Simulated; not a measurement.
# ErNiSb, PBE: a self-consistent calculation at fixed positions

Program: an electronic-structure code (development build), plane waves with its own PAW datasets. The cell matches entry 1524278 of the Crystallography Open Database, at 1.008 times its volume per atom.

## Input

Lengths are in Å, energies in eV and positions fractional. Keys for the starting density, mixing and convergence are left out.

```yaml
crystal:
  lattice:
    - [0.0, 3.144317, 3.144317]
    - [3.144317, 0.0, 3.144317]
    - [3.144317, 3.144317, 0.0]
  atoms:
    - { symbol: Er, position: [0.5, 0.5, 0.5] }
    - { symbol: Ni, position: [0.25, 0.25, 0.25] }
    - { symbol: Sb, position: [0.0, 0.0, 0.0] }
kpoints:
  mp_grid: { grid: [5, 5, 5], shift: [0.0, 0.0, 0.0] }
magnetization:
  spin_polarized: false
scf:
  occupations: { method: fermi_dirac }
  lower_state_search: "off"
hamiltonian:
  pseudopotentials: { kind: paw }
  xc: pbe
basis:
  ecutwfc: 420
```

## Result

- Free energy: -24412.4203 eV per cell, -8137.4734 eV per atom (its zero depends on the PAW datasets)
- Energy extrapolated to zero smearing: -24412.1158 eV per cell
- Valence electrons: 55
- k-points at the start of the run: 10
- Spin: not polarised

Electrons near each atom are the smooth valence density's integral over a sphere (radii in Å: Er 1.40, Ni 1.38, Sb 1.40). The spheres may overlap, only waves up to 11 Å⁻¹ are summed, and the values aren't ionic charges.

| Atom | Electrons |
|---|---|
| Er 1 | 20.16 |
| Ni 2 | 17.79 |
| Sb 3 | 13.29 |

Long-wave Fourier components of the smooth valence density, as its integral over the cell times exp(-iG·r), in electrons:

| h k l | d, Å | Re | Im |
|---|---|---|---|
| 0 0 1 | 3.631 | -5.97 | -14.8 |
| 0 1 0 | 3.631 | -5.97 | -14.8 |
| 1 0 0 | 3.631 | -5.97 | -14.8 |
| 1 1 1 | 3.631 | -5.97 | 14.8 |
| 0 1 1 | 3.144 | 10.3 | 0.00 |
| 1 0 1 | 3.144 | 10.3 | 0.00 |
| 1 1 0 | 3.144 | 10.3 | 0.00 |
| 0 1 -1 | 2.223 | 29.4 | 0.00 |
| 1 0 -1 | 2.223 | 29.4 | 0.00 |
| 1 1 2 | 2.223 | 29.4 | 0.00 |
| 1 2 1 | 2.223 | 29.4 | 0.00 |
| 1 -1 0 | 2.223 | 29.4 | 0.00 |
| 2 1 1 | 2.223 | 29.4 | 0.00 |
| 0 1 2 | 1.896 | -4.16 | 9.93 |

This state isn't known to be the ground state.
